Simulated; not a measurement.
# Tl4Br6, PBE: a self-consistent calculation at fixed positions

Program: an electronic-structure code (development build), plane waves with its own PAW datasets. The cell is a known structure type with other elements put in, then strained and with its atoms displaced. It was generated, and needn't be a real material.

## Input

Lengths are in Å, energies in eV and positions fractional. Keys for the starting density, mixing and convergence are left out.

```yaml
crystal:
  lattice:
    - [-0.020942, 6.444009, 0.01037]
    - [3.194416, -3.223406, 5.613197]
    - [5.375465, -0.026427, -5.703087]
  atoms:
    - { symbol: Tl, position: [0.40055, 0.174621, 0.16592] }
    - { symbol: Tl, position: [0.776329, 0.169476, 0.652319] }
    - { symbol: Tl, position: [0.885101, 0.092984, 0.009208] }
    - { symbol: Tl, position: [0.101538, 0.018552, 0.473335] }
    - { symbol: Br, position: [0.031012, 0.406719, 0.473176] }
    - { symbol: Br, position: [0.383493, 0.398462, 0.008062] }
    - { symbol: Br, position: [0.537216, 0.751946, 0.306603] }
    - { symbol: Br, position: [0.259688, 0.807197, 0.79085] }
    - { symbol: Br, position: [0.928908, 0.536957, 0.039921] }
    - { symbol: Br, position: [0.588495, 0.532567, 0.585089] }
kpoints:
  mp_grid: { grid: [3, 3, 3], shift: [0.5, 0.0, 0.5] }
magnetization:
  spin_polarized: false
scf:
  occupations: { method: fermi_dirac }
  lower_state_search: "off"
hamiltonian:
  pseudopotentials: { kind: paw }
  xc: pbe
basis:
  ecutwfc: 420
```

## Result

- Free energy: -62476.7256 eV per cell, -6247.6726 eV per atom (its zero depends on the PAW datasets)
- Energy extrapolated to zero smearing: -62476.5698 eV per cell
- Valence electrons: 94
- k-points at the start of the run: 14
- Spin: not polarised

Electrons near each atom are the smooth valence density's integral over a sphere (radii in Å: Tl 1.40, Br 1.40). The spheres may overlap, only waves up to 11 Å⁻¹ are summed, and the values aren't ionic charges.

| Atom | Electrons |
|---|---|
| Tl 1 | 11.37 |
| Tl 2 | 11.26 |
| Tl 3 | 11.18 |
| Tl 4 | 11.16 |
| Br 5 | 6.09 |
| Br 6 | 6.23 |
| Br 7 | 5.96 |
| Br 8 | 5.94 |
| Br 9 | 5.99 |
| Br 10 | 5.94 |

Long-wave Fourier components of the smooth valence density, as its integral over the cell times exp(-iG·r), in electrons:

| h k l | d, Å | Re | Im |
|---|---|---|---|
| 0 0 1 | 7.488 | -0.54 | -2.61 |
| 0 1 0 | 6.171 | 11.6 | -19.3 |
| 1 -1 0 | 5.718 | 3.51 | 3.79 |
| 1 0 0 | 5.706 | 5.45 | 1.30 |
| 0 1 -1 | 5.650 | -0.09 | -3.69 |
| 1 0 -1 | 4.888 | 4.57 | -7.26 |
| 1 -1 1 | 4.860 | -8.69 | -11.8 |
| 1 -1 -1 | 4.284 | 5.04 | 9.68 |
| 1 0 1 | 4.255 | -12.1 | 5.94 |
| 0 1 1 | 4.194 | -3.34 | -4.70 |
| 0 0 2 | 3.744 | 15.9 | -13.2 |
| 0 1 -2 | 3.725 | 14.9 | -8.85 |
| 1 1 -1 | 3.498 | -5.59 | -3.83 |
| 1 -2 1 | 3.493 | -5.26 | -1.71 |

This state isn't known to be the ground state.
